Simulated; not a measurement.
# AlRe, r2SCAN with spin-orbit coupling: a self-consistent calculation at fixed positions

Program: an electronic-structure code (development build), plane waves with its own PAW datasets. The cell is a known structure type with other elements put in, then strained and with its atoms displaced. It was generated, and needn't be a real material.

## Input

Lengths are in Å, energies in eV and positions fractional. Keys for the starting density, mixing and convergence are left out.

```yaml
crystal:
  lattice:
    - [0.015952, 2.615605, 2.658387]
    - [2.616196, 0.013672, 2.660667]
    - [2.578392, 2.580081, 0.051476]
  atoms:
    - { symbol: Al, position: [0.015164, 0.004489, 0.00924] }
    - { symbol: Re, position: [0.279197, 0.254504, 0.230326] }
kpoints:
  mp_grid: { grid: [6, 6, 6], shift: [0.0, 0.5, 0.5] }
magnetization:
  noncollinear: true
  spin_orbit: true
scf:
  occupations: { method: methfessel_paxton, width: 0.0135 }
hamiltonian:
  pseudopotentials: { kind: paw_fr }
  xc: r2scan
basis:
  ecutwfc: 500
```

## Result

- Free energy: -11391.1974 eV per cell, -5695.5987 eV per atom (its zero depends on the PAW datasets)
- Energy extrapolated to zero smearing: -11391.1974 eV per cell
- Valence electrons: 18
- k-points at the start of the run: 108
- Spin: spinor wavefunctions, with every site's spin moment under 0.01 μB

Electrons near each atom are the smooth valence density's integral over a sphere (radii in Å: Al 1.40, Re 1.40). The spheres may overlap, only waves up to 11 Å⁻¹ are summed, and the values aren't ionic charges.

| Atom | Electrons |
|---|---|
| Al 1 | 3.47 |
| Re 2 | 13.95 |

Long-wave Fourier components of the smooth valence density, as the integral over the cell of the density times exp(-iG·r), in electrons:

| h k l | d, Å | Re | Im |
|---|---|---|---|
| 1 1 1 | 3.038 | 1.32 | 8.21 |
| 0 1 0 | 3.017 | 0.35 | -8.31 |
| 1 0 0 | 3.014 | -0.94 | -8.20 |
| 0 0 1 | 2.959 | 1.54 | -8.13 |
| 1 1 0 | 2.633 | -6.65 | 1.45 |
| 1 0 1 | 2.591 | -6.68 | 0.38 |
| 0 1 1 | 2.589 | -6.64 | -0.68 |
| 1 2 1 | 1.865 | 3.81 | -0.43 |
| 2 1 1 | 1.864 | 3.65 | -1.01 |
| 1 -1 0 | 1.839 | 3.69 | -0.59 |
| 0 1 -1 | 1.829 | 3.71 | -0.60 |
| 1 0 -1 | 1.827 | 3.55 | -1.17 |
| 1 1 2 | 1.823 | 3.72 | 0.18 |
| 2 2 1 | 1.599 | -1.04 | -2.49 |

A later search on this cell and these settings reached a lower state, so the state above isn't the ground state.
